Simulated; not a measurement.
# Ge2S2Yb2, PBE: a self-consistent calculation at fixed positions

Program: an electronic-structure code (development build), plane waves with its own PAW datasets. The cell is a known structure type with other elements put in, at an estimated volume. It was generated, and needn't be a real material.

## Input

Lengths are in Å, energies in eV and positions fractional. Keys for the starting density, mixing and convergence are left out.

```yaml
crystal:
  lattice:
    - [3.769988, 0.0, 0.0]
    - [0.0, 3.769988, 0.0]
    - [0.0, 0.0, 8.215591]
  atoms:
    - { symbol: Ge, position: [0.0, 0.5, 0.632] }
    - { symbol: Ge, position: [0.5, 0.0, 0.368] }
    - { symbol: S, position: [0.0, 0.0, 0.0] }
    - { symbol: S, position: [0.5, 0.5, 0.0] }
    - { symbol: Yb, position: [0.0, 0.5, 0.2888], spin: 1, spin_axis: [-0.54963, 0.82643, 0.1221] }
    - { symbol: Yb, position: [0.5, 0.0, 0.7112], spin: 1, spin_axis: [0.19326, -0.5405, 0.81885] }
kpoints:
  mp_grid: { grid: [5, 5, 3], shift: [0.5, 0.5, 0.5] }
magnetization:
  noncollinear: true
  spin_orbit: false
scf:
  occupations: { method: fermi_dirac }
hamiltonian:
  pseudopotentials: { kind: paw }
  xc: pbe
basis:
  ecutwfc: 420
```

## Result

- Free energy: -37985.4344 eV per cell, -6330.9057 eV per atom (its zero depends on the PAW datasets)
- Energy extrapolated to zero smearing: -37985.3050 eV per cell
- Valence electrons: 88
- k-points at the start of the run: 12
- Spin: spinor wavefunctions, with every site's spin moment under 0.01 μB

Electrons near each atom are the smooth valence density's integral over a sphere (radii in Å: Ge 1.40, S 1.32, Yb 1.40). The spheres may overlap, only waves up to 11 Å⁻¹ are summed, and the values aren't ionic charges.

| Atom | Electrons |
|---|---|
| Ge 1 | 13.03 |
| Ge 2 | 13.03 |
| S 3 | 5.14 |
| S 4 | 5.14 |
| Yb 5 | 22.24 |
| Yb 6 | 22.24 |

Long-wave Fourier components of the smooth valence density, as its integral over the cell times exp(-iG·r), in electrons:

| h k l | d, Å | Re | Im |
|---|---|---|---|
| 0 0 1 | 8.216 | -18.0 | 0.00 |
| 0 0 2 | 4.108 | -28.1 | 0.00 |
| 0 1 1 | 3.426 | 0.00 | 18.9 |
| 0 1 -1 | 3.426 | 0.00 | -18.9 |
| 1 0 1 | 3.426 | 0.00 | -18.9 |
| 1 0 -1 | 3.426 | 0.00 | 18.9 |
| 0 1 2 | 2.777 | 0.00 | 3.72 |
| 0 1 -2 | 2.777 | 0.00 | -3.72 |
| 1 0 2 | 2.777 | 0.00 | -3.72 |
| 1 0 -2 | 2.777 | 0.00 | 3.72 |
| 0 0 3 | 2.739 | 39.6 | 0.00 |
| 1 1 0 | 2.666 | -44.1 | 0.00 |
| 1 -1 0 | 2.666 | -44.1 | 0.00 |
| 1 1 1 | 2.536 | 22.4 | 0.00 |

This state isn't known to be the ground state.
